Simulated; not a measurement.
# As4Pa2, PBE with spin-orbit coupling: a self-consistent calculation at fixed positions

Program: an electronic-structure code (development build), plane waves with its own PAW datasets. The cell is strained, with displaced atoms. It was generated, and needn't be a real material.

## Input

Lengths are in Å, energies in eV and positions fractional. Keys for the starting density, mixing and convergence are left out.

```yaml
crystal:
  lattice:
    - [4.068238, -0.098417, -0.031797]
    - [-0.098417, 4.144485, -0.02544]
    - [-0.065125, -0.052105, 8.343645]
  atoms:
    - { symbol: As, position: [0.998143, 0.490479, 0.33438] }
    - { symbol: As, position: [0.527032, 0.003992, 0.665634] }
    - { symbol: As, position: [0.989484, 0.020341, 0.971283] }
    - { symbol: As, position: [0.463892, 0.505477, 0.009548] }
    - { symbol: Pa, position: [0.986356, 0.50722, 0.717197] }
    - { symbol: Pa, position: [0.484729, 0.003788, 0.275107] }
kpoints:
  mp_grid: { grid: [5, 4, 2], shift: [0.0, 0.0, 0.0] }
magnetization:
  noncollinear: true
  spin_orbit: true
scf:
  occupations: { method: fermi_dirac, width: 0.0166 }
hamiltonian:
  pseudopotentials: { kind: paw_fr }
  xc: pbe
basis:
  ecutwfc: 420
```

## Result

- Free energy: -46883.3932 eV per cell, -7813.8989 eV per atom (its zero depends on the PAW datasets)
- Energy extrapolated to zero smearing: -46883.3903 eV per cell
- Valence electrons: 86
- k-points at the start of the run: 22
- Spin: spinor wavefunctions, with every site's spin moment under 0.01 μB

Electrons near each atom are the smooth valence density's integral over a sphere (radii in Å: As 1.40, Pa 1.40). The spheres may overlap, only waves up to 11 Å⁻¹ are summed, and the values aren't ionic charges.

| Atom | Electrons |
|---|---|
| As 1 | 14.20 |
| As 2 | 14.22 |
| As 3 | 14.02 |
| As 4 | 14.00 |
| Pa 5 | 9.66 |
| Pa 6 | 9.62 |

Long-wave Fourier components of the smooth valence density, as its integral over the cell times exp(-iG·r), in electrons:

| h k l | d, Å | Re | Im |
|---|---|---|---|
| 0 0 1 | 8.342 | 9.63 | 1.59 |
| 0 0 2 | 4.171 | -2.49 | 2.13 |
| 0 1 0 | 4.141 | -0.09 | -1.98 |
| 1 0 0 | 4.064 | 0.48 | 0.21 |
| 0 1 -1 | 3.728 | 0.55 | -10.3 |
| 0 1 1 | 3.690 | -0.46 | 9.20 |
| 1 0 -1 | 3.677 | 2.71 | 1.48 |
| 1 0 1 | 3.631 | -3.23 | -7.30 |
| 1 -1 0 | 2.973 | -9.56 | 5.29 |
| 0 1 -2 | 2.958 | -1.71 | 9.17 |
| 1 0 -2 | 2.935 | -1.45 | -21.2 |
| 0 1 2 | 2.920 | 0.12 | -10.1 |
| 1 0 2 | 2.888 | 0.91 | 16.3 |
| 1 1 0 | 2.833 | -8.21 | 1.96 |

This state isn't known to be the ground state.
